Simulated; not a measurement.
# PrS6RbTl2In2, r2SCAN: a self-consistent calculation at fixed positions

Program: an electronic-structure code (development build), plane waves with its own PAW datasets. The cell is a stack of two films. It was generated, and needn't be a real material.

## Input

Lengths are in Å, energies in eV and positions fractional. Keys for the starting density, mixing and convergence are left out.

```yaml
crystal:
  lattice:
    - [4.128318, 0.019833, -0.010498]
    - [1.162303, 16.169644, 0.000717]
    - [-0.015156, 0.001286, 5.93336]
  atoms:
    - { symbol: Pr, position: [0.851995, 0.633324, 0.271072] }
    - { symbol: S, position: [0.31136, 0.743492, 0.149308] }
    - { symbol: S, position: [0.09709, 0.080829, 0.04083] }
    - { symbol: Rb, position: [0.787518, 0.909392, 0.074723] }
    - { symbol: Tl, position: [0.737724, 0.046894, 0.795894] }
    - { symbol: S, position: [0.226106, 0.876317, 0.662467] }
    - { symbol: S, position: [0.246311, 0.219059, 0.679253] }
    - { symbol: S, position: [0.676729, 0.729189, 0.812959] }
    - { symbol: S, position: [0.688391, 0.404387, 0.763013] }
    - { symbol: Tl, position: [0.262169, 0.555863, 0.62825] }
    - { symbol: In, position: [0.742215, 0.811746, 0.489499] }
    - { symbol: In, position: [0.7594, 0.288918, 0.493668] }
kpoints:
  mp_grid: { grid: [5, 2, 3], shift: [0.0, 0.5, 0.0] }
magnetization:
  spin_polarized: false
scf:
  occupations: { method: fermi_dirac }
  lower_state_search: standard
hamiltonian:
  pseudopotentials: { kind: paw }
  xc: r2scan
basis:
  ecutwfc: 500
```

## Result

- Free energy: -49801.6311 eV per cell, -4150.1359 eV per atom (its zero depends on the PAW datasets)
- Energy extrapolated to zero smearing: -49801.3882 eV per cell
- Valence electrons: 110
- k-points at the start of the run: 15
- Spin: not polarised

Electrons near each atom are the smooth valence density's integral over a sphere (radii in Å: Pr 1.40, S 1.32, Rb 1.40, Tl 1.40, In 1.40). The spheres may overlap, only waves up to 11 Å⁻¹ are summed, and the values aren't ionic charges.

| Atom | Electrons |
|---|---|
| Pr 1 | 10.41 |
| S 2 | 5.27 |
| S 3 | 5.41 |
| Rb 4 | 7.56 |
| Tl 5 | 11.45 |
| S 6 | 5.30 |
| S 7 | 5.13 |
| S 8 | 5.28 |
| S 9 | 5.12 |
| Tl 10 | 11.22 |
| In 11 | 11.57 |
| In 12 | 11.31 |

Long-wave Fourier components of the smooth valence density, as its integral over the cell times exp(-iG·r), in electrons:

| h k l | d, Å | Re | Im |
|---|---|---|---|
| 0 1 0 | 16.164 | 5.53 | 17.9 |
| 0 2 0 | 8.082 | -8.88 | -2.30 |
| 0 0 1 | 5.933 | -16.1 | 17.0 |
| 0 1 1 | 5.571 | 27.8 | 6.00 |
| 0 1 -1 | 5.569 | 3.07 | -2.57 |
| 0 3 0 | 5.388 | 3.63 | 5.54 |
| 0 2 1 | 4.784 | 12.9 | 2.85 |
| 0 2 -1 | 4.782 | 17.9 | -18.9 |
| 1 0 0 | 4.116 | 4.10 | 23.6 |
| 1 1 0 | 4.064 | 0.74 | 9.51 |
| 0 4 0 | 4.041 | 0.37 | -23.2 |
| 0 3 1 | 3.990 | 14.5 | -22.1 |
| 0 3 -1 | 3.988 | 3.23 | -11.1 |
| 1 -1 0 | 3.918 | 3.95 | 9.91 |

This state isn't known to be the ground state.
